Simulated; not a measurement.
# CsPd4As3, a composed functional: a self-consistent calculation at fixed positions

Program: an electronic-structure code (development build), plane waves with its own PAW datasets. The cell is a known structure type with other elements put in, then strained and with its atoms displaced. It was generated, and needn't be a real material.

## Input

Lengths are in Å, energies in eV and positions fractional. Keys for the starting density, mixing and convergence are left out.

```yaml
crystal:
  lattice:
    - [4.219354, 0.009516, 0.005636]
    - [0.009516, 4.229667, -0.007105]
    - [0.013514, -0.017035, 10.102951]
  atoms:
    - { symbol: Cs, position: [0.053817, 0.001302, 0.527548] }
    - { symbol: Pd, position: [0.980008, 0.525159, 0.165463] }
    - { symbol: Pd, position: [0.534664, 0.951512, 0.171702] }
    - { symbol: Pd, position: [0.966532, 0.456476, 0.837738] }
    - { symbol: Pd, position: [0.483151, 0.980085, 0.844253] }
    - { symbol: As, position: [0.493037, 0.503236, 0.299471] }
    - { symbol: As, position: [0.440565, 0.459808, 0.668762] }
    - { symbol: As, position: [0.038625, 0.007708, 0.987108] }
kpoints:
  mp_grid: { grid: [3, 3, 1], shift: [0, 0, 0] }
magnetization:
  spin_polarized: false
scf:
  occupations: { method: gaussian, width: 0.031 }
hamiltonian:
  pseudopotentials: { kind: paw }
  xc: { preset: r2scan0, exx: 0.236 }
basis:
  ecutwfc: 500
```

## Result

The hybrid ran on the mesh above. Its free energy and density were then corrected to a 4×4×2 mesh, by adding the change that an r2SCAN run showed between the two meshes.

- Free energy: -48216.9563 eV per cell, -6027.1195 eV per atom (its zero depends on the PAW datasets)
- Valence electrons: 126
- k-points at the start of the run: 5
- Spin: not polarised

Electrons near each atom are the smooth valence density's integral over a sphere (radii in Å: Cs 1.40, Pd 1.40, As 1.40). The spheres may overlap, only waves up to 11 Å⁻¹ are summed, and the values aren't ionic charges.

| Atom | Electrons |
|---|---|
| Cs 1 | 6.75 |
| Pd 2 | 17.32 |
| Pd 3 | 17.36 |
| Pd 4 | 17.26 |
| Pd 5 | 17.29 |
| As 6 | 14.16 |
| As 7 | 13.93 |
| As 8 | 14.06 |

Long-wave Fourier components of the smooth valence density, as its integral over the cell times exp(-iG·r), in electrons:

| h k l | d, Å | Re | Im |
|---|---|---|---|
| 0 0 1 | 10.103 | 30.5 | 0.34 |
| 0 0 2 | 5.051 | -27.7 | -1.65 |
| 0 1 0 | 4.230 | -6.81 | 1.08 |
| 1 0 0 | 4.219 | -6.91 | -3.09 |
| 0 1 -1 | 3.906 | 5.92 | -0.21 |
| 1 0 1 | 3.897 | 22.3 | 7.32 |
| 0 1 1 | 3.897 | 26.1 | 6.00 |
| 1 0 -1 | 3.890 | 9.14 | 0.51 |
| 0 0 3 | 3.368 | -23.6 | 15.0 |
| 0 1 -2 | 3.248 | 23.4 | -6.11 |
| 1 0 2 | 3.243 | 26.1 | -2.58 |
| 0 1 2 | 3.238 | 31.5 | 3.27 |
| 1 0 -2 | 3.234 | 26.9 | -5.56 |
| 1 1 0 | 2.994 | -14.4 | -6.51 |

This state isn't known to be the ground state.
